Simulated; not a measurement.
# OY, Hartree-Fock: a self-consistent calculation at fixed positions

Program: an electronic-structure code (development build), plane waves with its own PAW datasets. The cell is a known structure type with other elements put in, at an estimated volume. It was generated, and needn't be a real material.

## Input

Lengths are in Å, energies in eV and positions fractional. Keys for the starting density, mixing and convergence are left out.

```yaml
crystal:
  lattice:
    - [3.251486, 0.0, 0.0]
    - [0.0, 3.251486, 0.0]
    - [0.0, 0.0, 3.251486]
  atoms:
    - { symbol: O, position: [0.5, 0.5, 0.5] }
    - { symbol: "Y", position: [0.0, 0.0, 0.0] }
kpoints:
  mp_grid: { grid: [4, 4, 4], shift: [0, 0, 0] }
magnetization:
  spin_polarized: false
scf:
  occupations: { method: methfessel_paxton, width: 0.0205 }
hamiltonian:
  pseudopotentials: { kind: paw }
  xc: hf
basis:
  ecutwfc: 420
```

## Result

The hybrid ran on the mesh above. Its free energy and density were then corrected to a 6×6×6 mesh, by adding the change that a PBE run showed between the two meshes.

- Free energy: -4364.0039 eV per cell, -2182.0020 eV per atom (its zero depends on the PAW datasets)
- Valence electrons: 17
- k-points at the start of the run: 10
- Spin: not polarised

Electrons near each atom are the smooth valence density's integral over a sphere (radii in Å: O 0.95, Y 1.40). The spheres may overlap, only waves up to 11 Å⁻¹ are summed, and the values aren't ionic charges.

| Atom | Electrons |
|---|---|
| O 1 | 5.64 |
| Y 2 | 8.73 |

Long-wave Fourier components of the smooth valence density, as the integral over the cell of the density times exp(-iG·r), in electrons:

| h k l | d, Å | Re | Im |
|---|---|---|---|
| 0 0 1 | 3.252 | 0.80 | 0.00 |
| 0 1 0 | 3.252 | 0.80 | 0.00 |
| 1 0 0 | 3.252 | 0.80 | 0.00 |
| 0 1 1 | 2.299 | 7.24 | 0.00 |
| 0 1 -1 | 2.299 | 7.24 | 0.00 |
| 1 0 1 | 2.299 | 7.24 | 0.00 |
| 1 0 -1 | 2.299 | 7.24 | 0.00 |
| 1 1 0 | 2.299 | 7.24 | 0.00 |
| 1 -1 0 | 2.299 | 7.24 | 0.00 |
| 1 1 1 | 1.877 | -0.26 | 0.00 |
| 1 1 -1 | 1.877 | -0.26 | 0.00 |
| 1 -1 1 | 1.877 | -0.26 | 0.00 |
| 1 -1 -1 | 1.877 | -0.26 | 0.00 |
| 0 0 2 | 1.626 | 3.78 | 0.00 |

A later search on this cell and these settings reached a lower state, so the state above isn't the ground state.
